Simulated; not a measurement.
# Ga2Se4Be, PBE: a self-consistent calculation at fixed positions

Program: an electronic-structure code (development build), plane waves with its own PAW datasets. The cell is a known structure type with other elements put in, at an estimated volume. It was generated, and needn't be a real material.

## Input

Lengths are in Å, energies in eV and positions fractional. Keys for the starting density, mixing and convergence are left out.

```yaml
crystal:
  lattice:
    - [0.0, 5.15296, 0.0]
    - [5.15296, 0.0, 0.0]
    - [2.57648, 2.57648, -4.984512]
  atoms:
    - { symbol: Ga, position: [0.75, 0.25, 0.5] }
    - { symbol: Se, position: [0.3738, 0.4384, 0.7104] }
    - { symbol: Se, position: [0.5616, 0.0842, 0.2896] }
    - { symbol: Se, position: [0.9158, 0.8512, 0.7104] }
    - { symbol: Se, position: [0.1488, 0.6262, 0.2896] }
    - { symbol: Ga, position: [0.5, 0.5, 0.0] }
    - { symbol: Be, position: [0.0, 0.0, 0.0] }
kpoints:
  mp_grid: { grid: [4, 4, 4], shift: [0.0, 0.0, 0.0] }
magnetization:
  spin_polarized: false
scf:
  occupations: { method: fermi_dirac, width: 0.0138 }
  lower_state_search: "off"
hamiltonian:
  pseudopotentials: { kind: paw }
  xc: pbe
basis:
  ecutwfc: 420
```

## Result

- Free energy: -29537.3994 eV per cell, -4219.6285 eV per atom (its zero depends on the PAW datasets)
- Energy extrapolated to zero smearing: -29537.3994 eV per cell
- Valence electrons: 92
- k-points at the start of the run: 14
- Spin: not polarised

Electrons near each atom are the smooth valence density's integral over a sphere (radii in Å: Ga 1.40, Se 1.40, Be 1.31). The spheres may overlap, only waves up to 11 Å⁻¹ are summed, and the values aren't ionic charges.

| Atom | Electrons |
|---|---|
| Ga 1 | 12.49 |
| Se 2 | 15.25 |
| Se 3 | 15.25 |
| Se 4 | 15.25 |
| Se 5 | 15.25 |
| Ga 6 | 12.65 |
| Be 7 | 1.67 |

Long-wave Fourier components of the smooth valence density, as its integral over the cell times exp(-iG·r), in electrons:

| h k l | d, Å | Re | Im |
|---|---|---|---|
| 0 0 1 | 4.984 | -12.2 | 0.00 |
| 0 1 0 | 4.578 | -12.0 | -2.33 |
| 0 1 1 | 4.578 | -12.0 | 2.33 |
| 1 0 0 | 4.578 | -12.0 | 2.33 |
| 1 0 1 | 4.578 | -12.0 | -2.33 |
| 1 1 1 | 3.644 | -0.97 | 0.00 |
| 1 -1 0 | 3.644 | -0.97 | 0.00 |
| 1 1 0 | 2.942 | 18.8 | 40.0 |
| 1 1 2 | 2.942 | 18.8 | -40.0 |
| 1 -1 1 | 2.942 | 18.8 | 40.0 |
| 1 -1 -1 | 2.942 | 18.8 | -40.0 |
| 0 1 2 | 2.793 | -5.66 | -12.0 |
| 0 1 -1 | 2.793 | -5.66 | 12.0 |
| 1 0 2 | 2.793 | -5.66 | 12.0 |

This state isn't known to be the ground state.
